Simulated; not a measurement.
# Ir4Sb8, r2SCAN: a self-consistent calculation at fixed positions

Program: an electronic-structure code (development build), plane waves with its own PAW datasets. The cell is a known structure type with other elements put in, at an estimated volume. It was generated, and needn't be a real material.

## Input

Lengths are in Å, energies in eV and positions fractional. Keys for the starting density, mixing and convergence are left out.

```yaml
crystal:
  lattice:
    - [6.431921, 0.0, 0.0]
    - [0.0, 6.431921, 0.0]
    - [0.0, 0.0, 6.431921]
  atoms:
    - { symbol: Ir, position: [0.0, 0.0, 0.0] }
    - { symbol: Ir, position: [0.5, 0.0, 0.5] }
    - { symbol: Ir, position: [0.5, 0.5, 0.0] }
    - { symbol: Ir, position: [0.0, 0.5, 0.5] }
    - { symbol: Sb, position: [0.371, 0.371, 0.371] }
    - { symbol: Sb, position: [0.129, 0.629, 0.871] }
    - { symbol: Sb, position: [0.871, 0.129, 0.629] }
    - { symbol: Sb, position: [0.629, 0.871, 0.129] }
    - { symbol: Sb, position: [0.629, 0.629, 0.629] }
    - { symbol: Sb, position: [0.871, 0.371, 0.129] }
    - { symbol: Sb, position: [0.129, 0.871, 0.371] }
    - { symbol: Sb, position: [0.371, 0.129, 0.871] }
kpoints:
  mp_grid: { grid: [3, 3, 3], shift: [0.0, 0.0, 0.0] }
magnetization:
  spin_polarized: false
scf:
  occupations: { method: cold, width: 0.0547 }
  lower_state_search: "off"
hamiltonian:
  pseudopotentials: { kind: paw }
  xc: r2scan
basis:
  ecutwfc: 500
```

## Result

- Free energy: -99791.3381 eV per cell, -8315.9448 eV per atom (its zero depends on the PAW datasets)
- Energy extrapolated to zero smearing: -99791.3424 eV per cell
- Valence electrons: 188
- k-points at the start of the run: 4
- Spin: not polarised

Electrons near each atom are the smooth valence density's integral over a sphere (radii in Å: Ir 1.40, Sb 1.40). The spheres may overlap, only waves up to 11 Å⁻¹ are summed, and the values aren't ionic charges.

| Atom | Electrons |
|---|---|
| Ir 1 | 16.20 |
| Ir 2 | 16.20 |
| Ir 3 | 16.20 |
| Ir 4 | 16.20 |
| Sb 5 | 13.19 |
| Sb 6 | 13.19 |
| Sb 7 | 13.19 |
| Sb 8 | 13.19 |
| Sb 9 | 13.19 |
| Sb 10 | 13.19 |
| Sb 11 | 13.19 |
| Sb 12 | 13.19 |

Long-wave Fourier components of the smooth valence density, as the integral over the cell of the density times exp(-iG·r), in electrons:

| h k l | d, Å | Re | Im |
|---|---|---|---|
| 1 1 1 | 3.713 | 20.7 | 0.00 |
| 1 1 -1 | 3.713 | 20.7 | 0.00 |
| 1 -1 1 | 3.713 | 20.7 | 0.00 |
| 1 -1 -1 | 3.713 | 20.7 | 0.00 |
| 0 0 2 | 3.216 | 39.2 | 0.00 |
| 0 2 0 | 3.216 | 39.2 | 0.00 |
| 2 0 0 | 3.216 | 39.2 | 0.00 |
| 0 2 1 | 2.876 | 49.4 | 0.00 |
| 0 2 -1 | 2.876 | -49.4 | 0.00 |
| 1 0 2 | 2.876 | 49.4 | 0.00 |
| 1 0 -2 | 2.876 | -49.4 | 0.00 |
| 2 1 0 | 2.876 | 49.4 | 0.00 |
| 2 -1 0 | 2.876 | -49.4 | 0.00 |
| 1 1 2 | 2.626 | -31.3 | 0.00 |

This state isn't known to be the ground state.
